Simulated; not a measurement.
# NdHg2, r2SCAN: a self-consistent calculation at fixed positions

Program: an electronic-structure code (development build), plane waves with its own PAW datasets. The cell is a known structure type with other elements put in, at an estimated volume. It was generated, and needn't be a real material.

## Input

Lengths are in Å, energies in eV and positions fractional. Keys for the starting density, mixing and convergence are left out.

```yaml
crystal:
  lattice:
    - [2.518378, 4.361958, 0.0]
    - [-2.518378, 4.361958, 0.0]
    - [0.0, 0.0, 3.498112]
  atoms:
    - { symbol: Nd, position: [0.0, 0.0, 0.0] }
    - { symbol: Hg, position: [0.3333, 0.3334, 0.43] }
    - { symbol: Hg, position: [0.6667, 0.6666, 0.57] }
kpoints:
  mp_grid: { grid: [4, 4, 5], shift: [0.0, 0.0, 0.0] }
magnetization:
  spin_polarized: false
scf:
  occupations: { method: fermi_dirac }
  lower_state_search: standard
hamiltonian:
  pseudopotentials: { kind: paw }
  xc: r2scan
basis:
  ecutwfc: 500
```

## Result

- Free energy: -34999.5648 eV per cell, -11666.5216 eV per atom (its zero depends on the PAW datasets)
- Energy extrapolated to zero smearing: -34999.3745 eV per cell
- Valence electrons: 54
- k-points at the start of the run: 27
- Spin: not polarised

Electrons near each atom are the smooth valence density's integral over a sphere (radii in Å: Nd 1.40, Hg 1.40). The spheres may overlap, only waves up to 11 Å⁻¹ are summed, and the values aren't ionic charges.

| Atom | Electrons |
|---|---|
| Nd 1 | 11.50 |
| Hg 2 | 18.66 |
| Hg 3 | 18.66 |

Long-wave Fourier components of the smooth valence density, as the integral over the cell of the density times exp(-iG·r), in electrons:

| h k l | d, Å | Re | Im |
|---|---|---|---|
| 0 1 0 | 4.362 | -6.50 | 0.00 |
| 1 0 0 | 4.362 | -6.48 | 0.00 |
| 1 1 0 | 4.362 | -6.48 | 0.00 |
| 0 0 1 | 3.498 | -17.7 | 0.00 |
| 0 1 1 | 2.729 | 7.64 | 0.00 |
| 0 1 -1 | 2.729 | 24.6 | 0.00 |
| 1 0 1 | 2.729 | 7.63 | 0.00 |
| 1 0 -1 | 2.729 | 24.6 | 0.00 |
| 1 1 1 | 2.729 | 24.6 | 0.00 |
| 1 1 -1 | 2.729 | 7.63 | 0.00 |
| 1 2 0 | 2.518 | 26.1 | 0.00 |
| 1 -1 0 | 2.518 | 26.1 | 0.00 |
| 2 1 0 | 2.518 | 26.1 | 0.00 |
| 0 2 0 | 2.181 | -4.85 | 0.00 |

This state isn't known to be the ground state. Spin polarisation was switched off, and a magnetic state may lie much lower.
